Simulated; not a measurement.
# CaI2, r2SCAN: a self-consistent calculation at fixed positions

Program: an electronic-structure code (development build), plane waves with its own PAW datasets. The cell is strained, with displaced atoms. It was generated, and needn't be a real material.

## Input

Lengths are in Å, energies in eV and positions fractional. Keys for the starting density, mixing and convergence are left out.

```yaml
crystal:
  lattice:
    - [2.301068, 3.90998, -0.011483]
    - [-2.263116, 3.888068, -0.013873]
    - [0.003713, -0.022743, 7.085398]
  atoms:
    - { symbol: Ca, position: [0.012938, 0.996756, 0.998062] }
    - { symbol: I, position: [0.349843, 0.312514, 0.254409] }
    - { symbol: I, position: [0.668949, 0.656389, 0.74587] }
kpoints:
  mp_grid: { grid: [5, 5, 3], shift: [0.0, 0.0, 0.5] }
magnetization:
  spin_polarized: false
scf:
  occupations: { method: gaussian, width: 0.1124 }
  lower_state_search: "off"
hamiltonian:
  pseudopotentials: { kind: paw }
  xc: r2scan
basis:
  ecutwfc: 500
```

## Result

- Free energy: -16883.2951 eV per cell, -5627.7650 eV per atom (its zero depends on the PAW datasets)
- Energy extrapolated to zero smearing: -16883.2951 eV per cell
- Valence electrons: 44
- k-points at the start of the run: 38
- Spin: not polarised

Electrons near each atom are the smooth valence density's integral over a sphere (radii in Å: Ca 1.40, I 1.40). The spheres may overlap, only waves up to 11 Å⁻¹ are summed, and the values aren't ionic charges.

| Atom | Electrons |
|---|---|
| Ca 1 | 8.31 |
| I 2 | 15.14 |
| I 3 | 15.15 |

Long-wave Fourier components of the smooth valence density, as its integral over the cell times exp(-iG·r), in electrons:

| h k l | d, Å | Re | Im |
|---|---|---|---|
| 0 0 1 | 7.085 | 7.72 | 0.10 |
| 1 0 0 | 3.956 | -6.63 | 0.24 |
| 0 1 0 | 3.922 | -4.88 | -1.00 |
| 1 1 0 | 3.899 | -5.39 | -0.88 |
| 0 0 2 | 3.543 | -16.7 | 0.20 |
| 1 0 -1 | 3.457 | 25.5 | -1.70 |
| 1 0 1 | 3.450 | -12.6 | 0.70 |
| 0 1 -1 | 3.438 | 26.2 | 2.03 |
| 0 1 1 | 3.426 | -13.4 | -1.71 |
| 1 1 -1 | 3.425 | -13.2 | -1.23 |
| 1 1 1 | 3.406 | 25.9 | 0.45 |
| 1 0 -2 | 2.642 | 13.9 | -1.04 |
| 1 0 2 | 2.636 | 15.3 | -0.91 |
| 0 1 -2 | 2.635 | 12.7 | 0.74 |

This state isn't known to be the ground state.
